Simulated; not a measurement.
# Tb4Ge12Ga3, PBE: a self-consistent calculation at fixed positions

Program: an electronic-structure code (development build), plane waves with its own PAW datasets. The cell is a crystal's, with a point defect. It was generated, and needn't be a real material.

## Input

Lengths are in Å, energies in eV and positions fractional. Keys for the starting density, mixing and convergence are left out.

```yaml
crystal:
  lattice:
    - [6.231154, 0.273844, -0.164057]
    - [-3.03083, 5.177736, 5.818382]
    - [2.726013, -5.163722, 5.64126]
  atoms:
    - { symbol: Tb, position: [0.331317, 0.70888, 0.046483] }
    - { symbol: Tb, position: [0.337771, 0.231865, 0.535136] }
    - { symbol: Tb, position: [0.657627, 0.829779, 0.486893] }
    - { symbol: Tb, position: [0.664071, 0.282003, 0.002167] }
    - { symbol: Ge, position: [0.240848, 0.832466, 0.405977] }
    - { symbol: Ge, position: [0.201465, 0.317618, 0.934053] }
    - { symbol: Ge, position: [0.811632, 0.438336, 0.269567] }
    - { symbol: Ge, position: [0.786376, 0.954146, 0.803231] }
    - { symbol: Ge, position: [0.607568, 0.005061, 0.221391] }
    - { symbol: Ge, position: [0.651447, 0.564447, 0.706165] }
    - { symbol: Ge, position: [0.800182, 0.675386, 0.072977] }
    - { symbol: Ge, position: [0.817518, 0.204937, 0.532296] }
    - { symbol: Ge, position: [0.204059, 0.993208, 0.224711] }
    - { symbol: Ge, position: [0.167184, 0.481675, 0.694063] }
    - { symbol: Ge, position: [0.380949, 0.464499, 0.2716] }
    - { symbol: Ge, position: [0.372773, 0.944172, 0.748109] }
    - { symbol: Ga, position: [0.971321, 0.952683, 0.030721] }
    - { symbol: Ga, position: [0.959622, 0.512905, 0.522883] }
    - { symbol: Ga, position: [0.006188, 0.774169, 0.751273] }
kpoints:
  mp_grid: { grid: [3, 3, 3], shift: [0.5, 0.0, 0.0] }
magnetization:
  spin_polarized: false
scf:
  occupations: { method: fermi_dirac }
  lower_state_search: "off"
hamiltonian:
  pseudopotentials: { kind: paw }
  xc: pbe
basis:
  ecutwfc: 420
```

## Result

- Free energy: -102641.8840 eV per cell, -5402.2044 eV per atom (its zero depends on the PAW datasets)
- Energy extrapolated to zero smearing: -102640.3223 eV per cell
- Valence electrons: 283
- k-points at the start of the run: 14
- Spin: not polarised

Electrons near each atom are the smooth valence density's integral over a sphere (radii in Å: Tb 1.40, Ge 1.40, Ga 1.40). The spheres may overlap, only waves up to 11 Å⁻¹ are summed, and the values aren't ionic charges.

| Atom | Electrons |
|---|---|
| Tb 1 | 16.96 |
| Tb 2 | 16.95 |
| Tb 3 | 16.98 |
| Tb 4 | 16.94 |
| Ge 5 | 13.44 |
| Ge 6 | 12.79 |
| Ge 7 | 12.99 |
| Ge 8 | 13.06 |
| Ge 9 | 13.23 |
| Ge 10 | 13.10 |
| Ge 11 | 13.24 |
| Ge 12 | 12.85 |
| Ge 13 | 13.39 |
| Ge 14 | 13.10 |
| Ge 15 | 12.84 |
| Ge 16 | 13.14 |
| Ga 17 | 12.51 |
| Ga 18 | 12.62 |
| Ga 19 | 12.55 |

Long-wave Fourier components of the smooth valence density, as its integral over the cell times exp(-iG·r), in electrons:

| h k l | d, Å | Re | Im |
|---|---|---|---|
| 0 1 0 | 7.795 | 3.68 | 17.0 |
| 0 0 1 | 7.748 | -3.12 | 2.06 |
| 0 1 1 | 5.724 | 3.29 | 2.65 |
| 1 -1 0 | 5.582 | -7.33 | -7.93 |
| 1 0 0 | 5.573 | -3.54 | 4.28 |
| 1 0 1 | 5.338 | 1.31 | 18.3 |
| 0 1 -1 | 5.292 | 8.00 | 10.5 |
| 1 -1 1 | 5.158 | 1.90 | 7.94 |
| 1 -1 -1 | 4.085 | 22.6 | -14.0 |
| 1 0 -1 | 3.997 | 4.28 | -11.8 |
| 1 -2 0 | 3.925 | -2.14 | 0.70 |
| 1 1 0 | 3.916 | -7.97 | 5.95 |
| 1 1 1 | 3.907 | 13.4 | -8.62 |
| 0 2 0 | 3.897 | 10.4 | 37.6 |

This state isn't known to be the ground state.
